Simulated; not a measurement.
# Cl6B2, PBE: a self-consistent calculation at fixed positions

Program: an electronic-structure code (development build), plane waves with its own PAW datasets. The cell is strained, with displaced atoms. It was generated, and needn't be a real material.

## Input

Lengths are in Å, energies in eV and positions fractional. Keys for the starting density, mixing and convergence are left out.

```yaml
crystal:
  lattice:
    - [3.07367, 5.250201, 0.033075]
    - [-2.895701, 5.14745, -0.073747]
    - [0.11508, -0.025297, 6.618071]
  atoms:
    - { symbol: Cl, position: [0.048821, 0.332193, 0.247673] }
    - { symbol: Cl, position: [0.652403, 0.386959, 0.748256] }
    - { symbol: Cl, position: [0.629244, 0.045025, 0.254433] }
    - { symbol: Cl, position: [0.947729, 0.677522, 0.749494] }
    - { symbol: Cl, position: [0.333451, 0.624408, 0.240183] }
    - { symbol: Cl, position: [0.373184, 0.960506, 0.745711] }
    - { symbol: B, position: [0.321413, 0.337535, 0.256312] }
    - { symbol: B, position: [0.662882, 0.67813, 0.758699] }
kpoints:
  mp_grid: { grid: [4, 4, 3], shift: [0.0, 0.0, 0.0] }
magnetization:
  spin_polarized: false
scf:
  occupations: { method: fermi_dirac }
  lower_state_search: "off"
hamiltonian:
  pseudopotentials: { kind: paw }
  xc: pbe
basis:
  ecutwfc: 420
```

## Result

- Free energy: -6796.1913 eV per cell, -849.5239 eV per atom (its zero depends on the PAW datasets)
- Energy extrapolated to zero smearing: -6796.1913 eV per cell
- Valence electrons: 48
- k-points at the start of the run: 26
- Spin: not polarised

Electrons near each atom are the smooth valence density's integral over a sphere (radii in Å: Cl 1.28, B 1.15). The spheres may overlap, only waves up to 11 Å⁻¹ are summed, and the values aren't ionic charges.

| Atom | Electrons |
|---|---|
| Cl 1 | 6.40 |
| Cl 2 | 6.35 |
| Cl 3 | 6.31 |
| Cl 4 | 6.36 |
| Cl 5 | 6.36 |
| Cl 6 | 6.38 |
| B 7 | 3.57 |
| B 8 | 3.58 |

Long-wave Fourier components of the smooth valence density, as its integral over the cell times exp(-iG·r), in electrons:

| h k l | d, Å | Re | Im |
|---|---|---|---|
| 0 0 1 | 6.615 | 0.08 | 0.01 |
| 1 0 0 | 5.252 | -5.21 | -0.16 |
| 1 1 0 | 5.196 | -4.82 | 0.42 |
| 0 1 0 | 5.097 | -4.56 | 0.37 |
| 1 0 1 | 4.168 | -7.31 | -0.80 |
| 0 1 -1 | 4.107 | 7.18 | 0.10 |
| 1 1 -1 | 4.104 | -6.96 | -0.04 |
| 1 1 1 | 4.069 | 7.52 | -0.12 |
| 1 0 -1 | 4.060 | 7.38 | 0.37 |
| 0 1 1 | 3.972 | -7.89 | 0.48 |
| 0 0 2 | 3.307 | -26.4 | -0.42 |
| 2 1 0 | 3.042 | -8.23 | 0.15 |
| 1 -1 0 | 2.982 | -5.93 | 0.06 |
| 1 2 0 | 2.952 | -7.14 | 0.20 |

This state isn't known to be the ground state.
